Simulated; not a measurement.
# Ir4Se8, a composed functional: a self-consistent calculation at fixed positions

Program: an electronic-structure code (development build), plane waves with its own PAW datasets. The cell is a known structure type with other elements put in, at an estimated volume. It was generated, and needn't be a real material.

## Input

Lengths are in Å, energies in eV and positions fractional. Keys for the starting density, mixing and convergence are left out.

```yaml
crystal:
  lattice:
    - [5.93642, 0.0, 0.0]
    - [0.0, 5.93642, 0.0]
    - [0.0, 0.0, 5.93642]
  atoms:
    - { symbol: Ir, position: [0.0, 0.0, 0.0] }
    - { symbol: Ir, position: [0.5, 0.0, 0.5] }
    - { symbol: Ir, position: [0.5, 0.5, 0.0] }
    - { symbol: Ir, position: [0.0, 0.5, 0.5] }
    - { symbol: Se, position: [0.3827, 0.3827, 0.3827] }
    - { symbol: Se, position: [0.1173, 0.6173, 0.8827] }
    - { symbol: Se, position: [0.8827, 0.1173, 0.6173] }
    - { symbol: Se, position: [0.6173, 0.8827, 0.1173] }
    - { symbol: Se, position: [0.6173, 0.6173, 0.6173] }
    - { symbol: Se, position: [0.8827, 0.3827, 0.1173] }
    - { symbol: Se, position: [0.1173, 0.8827, 0.3827] }
    - { symbol: Se, position: [0.3827, 0.1173, 0.8827] }
kpoints:
  mp_grid: { grid: [3, 3, 3], shift: [0.5, 0.5, 0.5] }
magnetization:
  spin_polarized: false
scf:
  occupations: { method: fermi_dirac }
  lower_state_search: "off"
hamiltonian:
  pseudopotentials: { kind: paw }
  xc: { exchange: r2scan, correlation: pbe }
basis:
  ecutwfc: 500
```

## Result

- Free energy: -91610.7237 eV per cell, -7634.2270 eV per atom (its zero depends on the PAW datasets)
- Energy extrapolated to zero smearing: -91610.5742 eV per cell
- Valence electrons: 196
- k-points at the start of the run: 4
- Spin: not polarised

Electrons near each atom are the smooth valence density's integral over a sphere (radii in Å: Ir 1.40, Se 1.40). The spheres may overlap, only waves up to 11 Å⁻¹ are summed, and the values aren't ionic charges.

| Atom | Electrons |
|---|---|
| Ir 1 | 16.26 |
| Ir 2 | 16.26 |
| Ir 3 | 16.26 |
| Ir 4 | 16.26 |
| Se 5 | 15.34 |
| Se 6 | 15.34 |
| Se 7 | 15.34 |
| Se 8 | 15.34 |
| Se 9 | 15.34 |
| Se 10 | 15.34 |
| Se 11 | 15.34 |
| Se 12 | 15.34 |

Long-wave Fourier components of the smooth valence density, as its integral over the cell times exp(-iG·r), in electrons:

| h k l | d, Å | Re | Im |
|---|---|---|---|
| 1 1 1 | 3.427 | 6.88 | 0.00 |
| 1 1 -1 | 3.427 | 6.88 | 0.00 |
| 1 -1 1 | 3.427 | 6.88 | 0.00 |
| 1 -1 -1 | 3.427 | 6.88 | 0.00 |
| 0 0 2 | 2.968 | 47.8 | 0.00 |
| 0 2 0 | 2.968 | 47.8 | 0.00 |
| 2 0 0 | 2.968 | 47.8 | 0.00 |
| 0 2 1 | 2.655 | 53.2 | 0.00 |
| 0 2 -1 | 2.655 | -53.2 | 0.00 |
| 1 0 2 | 2.655 | 53.2 | 0.00 |
| 1 0 -2 | 2.655 | -53.2 | 0.00 |
| 2 1 0 | 2.655 | 53.2 | 0.00 |
| 2 -1 0 | 2.655 | -53.2 | 0.00 |
| 1 1 2 | 2.424 | -36.8 | 0.00 |

This state isn't known to be the ground state.
